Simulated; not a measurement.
# EuIrRb2F6, PBE: a self-consistent calculation at fixed positions

Program: an electronic-structure code (development build), plane waves with its own PAW datasets. The cell is a known structure type with other elements put in, then strained and with its atoms displaced. It was generated, and needn't be a real material.

## Input

Lengths are in Å, energies in eV and positions fractional. Keys for the starting density, mixing and convergence are left out.

```yaml
crystal:
  lattice:
    - [-0.000884, 4.349283, 4.344276]
    - [4.339963, 0.002818, 4.340573]
    - [4.341967, 4.347585, 0.000814]
  atoms:
    - { symbol: Eu, position: [0.517124, 0.48702, 0.49128] }
    - { symbol: Ir, position: [0.995855, 0.013687, 0.98652] }
    - { symbol: Rb, position: [0.243336, 0.25095, 0.251006] }
    - { symbol: Rb, position: [0.755712, 0.761666, 0.73035] }
    - { symbol: F, position: [0.75652, 0.240338, 0.225952] }
    - { symbol: F, position: [0.230373, 0.763259, 0.231461] }
    - { symbol: F, position: [0.228937, 0.773831, 0.76453] }
    - { symbol: F, position: [0.770269, 0.23308, 0.768258] }
    - { symbol: F, position: [0.241287, 0.232176, 0.764368] }
    - { symbol: F, position: [0.761929, 0.777191, 0.238689] }
kpoints:
  mp_grid: { grid: [4, 4, 4], shift: [0.5, 0.0, 0.5] }
magnetization:
  spin_polarized: false
scf:
  occupations: { method: fermi_dirac }
  lower_state_search: "off"
hamiltonian:
  pseudopotentials: { kind: paw }
  xc: pbe
basis:
  ecutwfc: 420
```

## Result

- Free energy: -32084.7111 eV per cell, -3208.4711 eV per atom (its zero depends on the PAW datasets)
- Energy extrapolated to zero smearing: -32084.2184 eV per cell
- Valence electrons: 94
- k-points at the start of the run: 32
- Spin: not polarised

Electrons near each atom are the smooth valence density's integral over a sphere (radii in Å: Eu 1.40, Ir 1.40, Rb 1.40, F 0.96). The spheres may overlap, only waves up to 11 Å⁻¹ are summed, and the values aren't ionic charges.

| Atom | Electrons |
|---|---|
| Eu 1 | 14.98 |
| Ir 2 | 16.44 |
| Rb 3 | 7.46 |
| Rb 4 | 7.46 |
| F 5 | 6.76 |
| F 6 | 6.72 |
| F 7 | 6.74 |
| F 8 | 6.79 |
| F 9 | 6.75 |
| F 10 | 6.74 |

Long-wave Fourier components of the smooth valence density, as its integral over the cell times exp(-iG·r), in electrons:

| h k l | d, Å | Re | Im |
|---|---|---|---|
| 1 0 0 | 5.018 | 4.54 | 1.79 |
| 1 1 1 | 5.016 | 5.60 | -0.06 |
| 0 0 1 | 5.015 | 3.61 | 0.40 |
| 0 1 0 | 5.012 | 5.22 | -2.34 |
| 1 0 1 | 4.347 | 26.4 | 0.73 |
| 1 1 0 | 4.342 | 26.4 | -0.04 |
| 0 1 1 | 4.341 | 26.3 | 1.31 |
| 2 1 1 | 3.074 | 18.1 | 1.34 |
| 1 1 2 | 3.072 | 18.2 | 1.19 |
| 1 -1 0 | 3.071 | 17.9 | -1.01 |
| 1 0 -1 | 3.071 | 17.8 | -2.90 |
| 0 1 -1 | 3.070 | 17.8 | -3.02 |
| 1 2 1 | 3.069 | 18.2 | 1.56 |
| 2 1 2 | 2.622 | -1.16 | 1.48 |

This state isn't known to be the ground state.
